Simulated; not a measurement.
# CdRb2Se2I6, LDA with spin-orbit coupling: a self-consistent calculation at fixed positions

Program: an electronic-structure code (development build), plane waves with its own PAW datasets. The cell is a known structure type with other elements put in, at an estimated volume. It was generated, and needn't be a real material.

## Input

Lengths are in Å, energies in eV and positions fractional. Keys for the starting density, mixing and convergence are left out.

```yaml
crystal:
  lattice:
    - [7.272553, 0.0, 0.0]
    - [-3.636276, 6.298221, 0.0]
    - [-3.636276, 2.099407, 8.291757]
  atoms:
    - { symbol: Cd, position: [0.0, 0.0, 0.0] }
    - { symbol: Rb, position: [0.8038, 0.1962, 0.4113] }
    - { symbol: Rb, position: [0.1962, 0.8038, 0.5887] }
    - { symbol: Se, position: [0.62695, 0.37305, 0.88075] }
    - { symbol: Se, position: [0.37305, 0.62695, 0.11925] }
    - { symbol: I, position: [0.74441, 0.25559, 0.77203] }
    - { symbol: I, position: [0.74441, 0.71679, 0.77203] }
    - { symbol: I, position: [0.28321, 0.25559, 0.77203] }
    - { symbol: I, position: [0.25559, 0.74441, 0.22797] }
    - { symbol: I, position: [0.71679, 0.74441, 0.22797] }
    - { symbol: I, position: [0.25559, 0.28321, 0.22797] }
kpoints:
  mp_grid: { grid: [3, 3, 2], shift: [0.5, 0.5, 0.5] }
magnetization:
  noncollinear: true
  spin_orbit: true
scf:
  occupations: { method: fermi_dirac }
hamiltonian:
  pseudopotentials: { kind: paw_fr }
  xc: lda
basis:
  ecutwfc: 420
```

## Result

- Free energy: -69367.9102 eV per cell, -6306.1737 eV per atom (its zero depends on the PAW datasets)
- Energy extrapolated to zero smearing: -69367.8257 eV per cell
- Valence electrons: 172
- k-points at the start of the run: 6
- Spin: spinor wavefunctions, with every site's spin moment under 0.01 μB

Electrons near each atom are the smooth valence density's integral over a sphere (radii in Å: Cd 1.40, Rb 1.40, Se 1.40, I 1.40). The spheres may overlap, only waves up to 11 Å⁻¹ are summed, and the values aren't ionic charges.

| Atom | Electrons |
|---|---|
| Cd 1 | 18.88 |
| Rb 2 | 7.45 |
| Rb 3 | 7.45 |
| Se 4 | 16.37 |
| Se 5 | 16.37 |
| I 6 | 15.45 |
| I 7 | 15.46 |
| I 8 | 15.46 |
| I 9 | 15.45 |
| I 10 | 15.46 |
| I 11 | 15.46 |

Long-wave Fourier components of the smooth valence density, as its integral over the cell times exp(-iG·r), in electrons:

| h k l | d, Å | Re | Im |
|---|---|---|---|
| 0 0 1 | 8.292 | 40.5 | 0.00 |
| 0 1 0 | 6.106 | -5.43 | 0.00 |
| 1 0 0 | 6.106 | -5.43 | 0.00 |
| 1 -1 -1 | 6.106 | -5.46 | 0.00 |
| 0 1 1 | 5.619 | 34.2 | 0.00 |
| 1 0 -1 | 5.619 | 34.2 | 0.00 |
| 1 -1 0 | 5.619 | 34.2 | 0.00 |
| 0 1 -1 | 4.425 | -34.4 | 0.00 |
| 1 0 1 | 4.425 | -34.4 | 0.00 |
| 1 -1 -2 | 4.425 | -34.4 | 0.00 |
| 0 0 2 | 4.146 | -50.1 | 0.00 |
| 0 1 2 | 3.904 | 56.0 | 0.00 |
| 1 0 -2 | 3.904 | 56.0 | 0.00 |
| 1 -1 1 | 3.904 | 56.0 | 0.00 |

This state isn't known to be the ground state.
